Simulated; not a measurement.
# K2Se4Nb2, PBE with spin-orbit coupling: a self-consistent calculation at fixed positions

Program: an electronic-structure code (development build), plane waves with its own PAW datasets. The cell matches entry 1538427 of the Crystallography Open Database, at 1.006 times its volume per atom.

## Input

Lengths are in Å, energies in eV and positions fractional. Keys for the starting density, mixing and convergence are left out.

```yaml
crystal:
  lattice:
    - [3.486545, 0.0, 0.0]
    - [-1.743272, 3.019438, 0.0]
    - [0.0, 0.0, 17.072047]
  atoms:
    - { symbol: K, position: [0.0, 0.0, 0.0] }
    - { symbol: K, position: [0.0, 0.0, 0.5] }
    - { symbol: Se, position: [0.3333, 0.6667, 0.152] }
    - { symbol: Se, position: [0.6666, 0.3333, 0.652] }
    - { symbol: Se, position: [0.3333, 0.6667, 0.348] }
    - { symbol: Se, position: [0.6667, 0.3334, 0.848] }
    - { symbol: Nb, position: [0.0, 0.0, 0.25], spin: 1, spin_axis: [0.0, 0.0, 1.0] }
    - { symbol: Nb, position: [0.0, 0.0, 0.75], spin: 1, spin_axis: [0.0, 0.0, 1.0] }
kpoints:
  mp_grid: { grid: [6, 6, 1], shift: [0.0, 0.0, 0.5] }
magnetization:
  noncollinear: true
  spin_orbit: true
scf:
  occupations: { method: fermi_dirac, width: 0.0224 }
hamiltonian:
  pseudopotentials: { kind: paw_fr }
  xc: pbe
basis:
  ecutwfc: 420
```

## Result

- Free energy: -34066.8909 eV per cell, -4258.3614 eV per atom (its zero depends on the PAW datasets)
- Energy extrapolated to zero smearing: -34066.8909 eV per cell
- Valence electrons: 108
- k-points at the start of the run: 21
- Spin: spinor wavefunctions, with every site's spin moment under 0.01 μB

Electrons near each atom are the smooth valence density's integral over a sphere (radii in Å: K 1.40, Se 1.40, Nb 1.40). The spheres may overlap, only waves up to 11 Å⁻¹ are summed, and the values aren't ionic charges.

| Atom | Electrons |
|---|---|
| K 1 | 7.89 |
| K 2 | 7.89 |
| Se 3 | 15.19 |
| Se 4 | 15.19 |
| Se 5 | 15.19 |
| Se 6 | 15.19 |
| Nb 7 | 11.40 |
| Nb 8 | 11.40 |

Long-wave Fourier components of the smooth valence density, as its integral over the cell times exp(-iG·r), in electrons:

| h k l | d, Å | Re | Im |
|---|---|---|---|
| 0 0 2 | 8.536 | -27.7 | 0.00 |
| 0 0 4 | 4.268 | -9.82 | 0.00 |
| 0 1 0 | 3.019 | 1.89 | 0.00 |
| 1 0 0 | 3.019 | 1.89 | 0.00 |
| 1 -1 0 | 3.019 | 1.88 | -0.01 |
| 0 1 1 | 2.973 | 30.6 | 0.00 |
| 0 1 -1 | 2.973 | -30.6 | 0.01 |
| 1 0 1 | 2.973 | -30.6 | 0.00 |
| 1 0 -1 | 2.973 | 30.6 | 0.01 |
| 1 -1 1 | 2.973 | 30.6 | 0.01 |
| 1 -1 -1 | 2.973 | -30.6 | -0.01 |
| 0 1 2 | 2.847 | 3.92 | -0.01 |
| 0 1 -2 | 2.847 | 3.92 | 0.00 |
| 1 0 2 | 2.847 | 3.92 | 0.01 |

This state isn't known to be the ground state.
